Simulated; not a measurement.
# O6Na6B2, revPBE: a self-consistent calculation at fixed positions

Program: an electronic-structure code (development build), plane waves with its own PAW datasets. The cell is a known structure type with other elements put in, then strained and with its atoms displaced. It was generated, and needn't be a real material.

## Input

Lengths are in Å, energies in eV and positions fractional. Keys for the starting density, mixing and convergence are left out.

```yaml
crystal:
  lattice:
    - [5.627596, -0.011538, -0.017609]
    - [-0.010685, 5.224744, 0.00524]
    - [-0.015932, 0.005119, 5.100386]
  atoms:
    - { symbol: O, position: [0.241633, 0.970728, 0.646968] }
    - { symbol: O, position: [0.249208, 0.547393, 0.662137] }
    - { symbol: O, position: [0.753637, 0.047357, 0.341781] }
    - { symbol: O, position: [0.749314, 0.46864, 0.35372] }
    - { symbol: Na, position: [0.743503, 0.757651, 0.895644] }
    - { symbol: Na, position: [0.251476, 0.236851, 0.11652] }
    - { symbol: O, position: [0.256389, 0.737989, 0.040224] }
    - { symbol: O, position: [0.759925, 0.253875, 0.968526] }
    - { symbol: Na, position: [0.477719, 0.756673, 0.371538] }
    - { symbol: Na, position: [0.033491, 0.755988, 0.36309] }
    - { symbol: Na, position: [0.978454, 0.248407, 0.640748] }
    - { symbol: Na, position: [0.52057, 0.266834, 0.622756] }
    - { symbol: B, position: [0.242367, 0.751457, 0.784692] }
    - { symbol: B, position: [0.734665, 0.266631, 0.214392] }
kpoints:
  mp_grid: { grid: [3, 4, 4], shift: [0.0, 0.0, 0.5] }
magnetization:
  spin_polarized: false
scf:
  occupations: { method: fermi_dirac }
  lower_state_search: "off"
hamiltonian:
  pseudopotentials: { kind: paw }
  xc: revpbe
basis:
  ecutwfc: 420
```

## Result

- Free energy: -12663.4901 eV per cell, -904.5350 eV per atom (its zero depends on the PAW datasets)
- Energy extrapolated to zero smearing: -12663.4901 eV per cell
- Valence electrons: 96
- k-points at the start of the run: 24
- Spin: not polarised

Electrons near each atom are the smooth valence density's integral over a sphere (radii in Å: O 0.95, Na 1.40, B 1.15). The spheres may overlap, only waves up to 11 Å⁻¹ are summed, and the values aren't ionic charges.

| Atom | Electrons |
|---|---|
| O 1 | 5.97 |
| O 2 | 6.08 |
| O 3 | 5.98 |
| O 4 | 6.03 |
| Na 5 | 8.19 |
| Na 6 | 8.19 |
| O 7 | 5.96 |
| O 8 | 6.00 |
| Na 9 | 8.89 |
| Na 10 | 8.91 |
| Na 11 | 8.93 |
| Na 12 | 8.85 |
| B 13 | 6.65 |
| B 14 | 6.77 |

Long-wave Fourier components of the smooth valence density, as the integral over the cell of the density times exp(-iG·r), in electrons:

| h k l | d, Å | Re | Im |
|---|---|---|---|
| 1 0 0 | 5.628 | -0.04 | -0.67 |
| 0 1 0 | 5.225 | 0.17 | -0.02 |
| 0 0 1 | 5.100 | -10.2 | -0.76 |
| 1 -1 0 | 3.837 | -7.67 | 0.02 |
| 1 1 0 | 3.821 | 10.0 | -1.26 |
| 1 0 -1 | 3.791 | -4.99 | -0.05 |
| 1 0 1 | 3.767 | 6.01 | 1.40 |
| 0 1 1 | 3.653 | 7.77 | -0.75 |
| 0 1 -1 | 3.646 | -7.39 | 1.51 |
| 1 -1 -1 | 3.075 | 6.81 | 0.83 |
| 1 1 -1 | 3.062 | -7.01 | -0.21 |
| 1 -1 1 | 3.058 | 3.71 | 2.68 |
| 1 1 1 | 3.054 | -6.43 | 0.38 |
| 2 0 0 | 2.814 | -17.0 | -0.97 |

This state isn't known to be the ground state.
